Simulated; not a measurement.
# O2, r2SCAN: a self-consistent calculation at fixed positions

Program: an electronic-structure code (development build), plane waves with its own PAW datasets. The system is an isolated atom, molecule or cluster in a periodic box.

## Input

Lengths are in Å, energies in eV and positions fractional. Keys for the starting density, mixing and convergence are left out.

```yaml
crystal:
  lattice:
    - [11.812988, 0.0, 0.0]
    - [0.0, 10.03651, 0.0]
    - [0.0, 0.0, 11.040696]
  atoms:
    - { symbol: O, position: [0.653947, 0.460579, 0.197504] }
    - { symbol: O, position: [0.735749, 0.399881, 0.10089] }
kpoints:
  mp_grid: { grid: [1, 1, 1], shift: [0.0, 0.0, 0.0] }
magnetization:
  spin_polarized: false
scf:
  occupations: { method: fermi_dirac, width: 0.012 }
  lower_state_search: "off"
hamiltonian:
  pseudopotentials: { kind: paw }
  xc: r2scan
basis:
  ecutwfc: 500
```

## Result

- Free energy: -1127.9874 eV per cell, -563.9937 eV per atom (its zero depends on the PAW datasets)
- Energy extrapolated to zero smearing: -1127.9708 eV per cell
- Valence electrons: 12
- k-points at the start of the run: 1
- Spin: not polarised

Electrons near each atom are the smooth valence density's integral over a sphere (radii in Å: O 0.95). The spheres may overlap, only waves up to 11 Å⁻¹ are summed, and the values aren't ionic charges.

| Atom | Electrons |
|---|---|
| O 1 | 5.21 |
| O 2 | 5.21 |

Long-wave Fourier components of the smooth valence density, as its integral over the cell times exp(-iG·r), in electrons:

| h k l | d, Å | Re | Im |
|---|---|---|---|
| 1 0 0 | 11.813 | -3.84 | 10.6 |
| 0 0 1 | 11.041 | 6.59 | -8.97 |
| 0 1 0 | 10.037 | -10.3 | -4.83 |
| 1 0 1 | 8.066 | 6.32 | 9.43 |
| 1 0 -1 | 8.066 | -9.26 | 2.73 |
| 1 1 0 | 7.649 | 7.97 | -7.98 |
| 1 -1 0 | 7.649 | -0.94 | -10.2 |
| 0 1 1 | 7.427 | -8.72 | 4.76 |
| 0 1 -1 | 7.427 | -2.17 | -11.0 |
| 1 1 1 | 6.287 | -1.62 | -10.6 |
| 1 1 -1 | 6.287 | 10.1 | 1.55 |
| 1 -1 1 | 6.287 | -9.32 | -5.60 |
| 1 -1 -1 | 6.287 | 6.04 | -5.35 |
| 2 0 0 | 5.907 | -7.29 | -6.06 |

This state isn't known to be the ground state.
